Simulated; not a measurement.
# O2KAu, PBE: a self-consistent calculation at fixed positions

Program: an electronic-structure code (development build), plane waves with its own PAW datasets. The cell is disordered. It was generated, and needn't be a real material.

## Input

Lengths are in Å, energies in eV and positions fractional. Keys for the starting density, mixing and convergence are left out.

```yaml
crystal:
  lattice:
    - [3.434036, -0.837745, 0.183468]
    - [-0.418252, 4.190504, 0.393148]
    - [-0.005412, -0.03608, 4.554505]
  atoms:
    - { symbol: O, position: [0.768793, 0.884797, 0.403852] }
    - { symbol: O, position: [0.275167, 0.041084, 0.397711] }
    - { symbol: K, position: [0.203461, 0.549659, 0.119373] }
    - { symbol: Au, position: [0.611511, 0.192033, 0.744791] }
kpoints:
  mp_grid: { grid: [5, 5, 4], shift: [0.5, 0.5, 0.5] }
magnetization:
  spin_polarized: false
scf:
  occupations: { method: fermi_dirac }
  lower_state_search: "off"
hamiltonian:
  pseudopotentials: { kind: paw }
  xc: pbe
basis:
  ecutwfc: 420
```

## Result

- Free energy: -15815.6758 eV per cell, -3953.9189 eV per atom (its zero depends on the PAW datasets)
- Energy extrapolated to zero smearing: -15815.6454 eV per cell
- Valence electrons: 40
- k-points at the start of the run: 50
- Spin: not polarised

Electrons near each atom are the smooth valence density's integral over a sphere (radii in Å: O 0.95, K 1.40, Au 1.40). The spheres may overlap, only waves up to 11 Å⁻¹ are summed, and the values aren't ionic charges.

| Atom | Electrons |
|---|---|
| O 1 | 5.41 |
| O 2 | 5.48 |
| K 3 | 8.01 |
| Au 4 | 17.81 |

Long-wave Fourier components of the smooth valence density, as the integral over the cell of the density times exp(-iG·r), in electrons:

| h k l | d, Å | Re | Im |
|---|---|---|---|
| 0 0 1 | 4.522 | -4.09 | 4.42 |
| 0 1 0 | 3.976 | 7.72 | -9.31 |
| 1 0 0 | 3.334 | -8.43 | 2.94 |
| 0 1 1 | 3.160 | 3.59 | 3.22 |
| 1 -1 0 | 3.114 | -9.71 | -3.02 |
| 0 1 -1 | 2.837 | -21.5 | -2.91 |
| 1 0 1 | 2.800 | -8.92 | -12.9 |
| 1 0 -1 | 2.581 | 10.7 | 5.03 |
| 1 -1 -1 | 2.571 | -10.7 | 12.7 |
| 1 -1 1 | 2.558 | 2.26 | -5.25 |
| 0 0 2 | 2.261 | -6.31 | 2.20 |
| 1 1 0 | 2.218 | -0.59 | 11.1 |
| 1 1 1 | 2.091 | -2.87 | 6.69 |
| 0 1 2 | 2.064 | -1.93 | 15.3 |

This state isn't known to be the ground state.
